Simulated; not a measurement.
# I6Y2, r2SCAN: a self-consistent calculation at fixed positions

Program: an electronic-structure code (development build), plane waves with its own PAW datasets. The cell is strained, with displaced atoms. It was generated, and needn't be a real material.

## Input

Lengths are in Å, energies in eV and positions fractional. Keys for the starting density, mixing and convergence are left out.

```yaml
crystal:
  lattice:
    - [7.339203, 0.027436, 0.015801]
    - [-3.645841, 6.514672, -0.049319]
    - [-3.646991, 2.117949, 7.001294]
  atoms:
    - { symbol: I, position: [0.055238, 0.648763, 0.209755] }
    - { symbol: I, position: [0.384366, 0.248639, 0.256007] }
    - { symbol: I, position: [0.716163, 0.900509, 0.248684] }
    - { symbol: I, position: [0.953569, 0.429265, 0.771118] }
    - { symbol: I, position: [0.537595, 0.736823, 0.752542] }
    - { symbol: I, position: [0.221402, 0.057253, 0.755534] }
    - { symbol: "Y", position: [0.155578, 0.837528, 0.475815] }
    - { symbol: "Y", position: [0.877937, 0.215559, 0.509485] }
kpoints:
  mp_grid: { grid: [3, 3, 3], shift: [0.0, 0.5, 0.5] }
magnetization:
  spin_polarized: false
scf:
  occupations: { method: fermi_dirac }
  lower_state_search: "off"
hamiltonian:
  pseudopotentials: { kind: paw }
  xc: r2scan
basis:
  ecutwfc: 500
```

## Result

- Free energy: -52899.6527 eV per cell, -6612.4566 eV per atom (its zero depends on the PAW datasets)
- Energy extrapolated to zero smearing: -52899.6527 eV per cell
- Valence electrons: 124
- k-points at the start of the run: 14
- Spin: not polarised

Electrons near each atom are the smooth valence density's integral over a sphere (radii in Å: I 1.40, Y 1.40). The spheres may overlap, only waves up to 11 Å⁻¹ are summed, and the values aren't ionic charges.

| Atom | Electrons |
|---|---|
| I 1 | 15.18 |
| I 2 | 15.14 |
| I 3 | 15.11 |
| I 4 | 15.15 |
| I 5 | 15.13 |
| I 6 | 15.17 |
| Y 7 | 8.84 |
| Y 8 | 8.66 |

Long-wave Fourier components of the smooth valence density, as the integral over the cell of the density times exp(-iG·r), in electrons:

| h k l | d, Å | Re | Im |
|---|---|---|---|
| 0 0 1 | 7.022 | -12.0 | -0.47 |
| 0 1 0 | 6.258 | 9.07 | 8.00 |
| 1 0 0 | 6.135 | 13.1 | -8.40 |
| 1 -1 -1 | 6.087 | 13.8 | 4.81 |
| 0 1 1 | 5.518 | -5.64 | -1.04 |
| 1 0 -1 | 5.487 | -10.0 | -2.06 |
| 1 -1 0 | 5.480 | -6.61 | -2.58 |
| 0 1 -1 | 4.125 | -11.1 | 7.31 |
| 1 0 1 | 4.066 | 0.58 | 2.69 |
| 1 -1 -2 | 4.041 | -8.66 | -1.71 |
| 1 1 0 | 3.756 | -21.4 | -6.55 |
| 1 -2 -1 | 3.731 | -30.1 | -6.45 |
| 2 -1 -1 | 3.670 | -12.5 | -10.3 |
| 1 -1 1 | 3.532 | -6.55 | -5.16 |

This state isn't known to be the ground state.
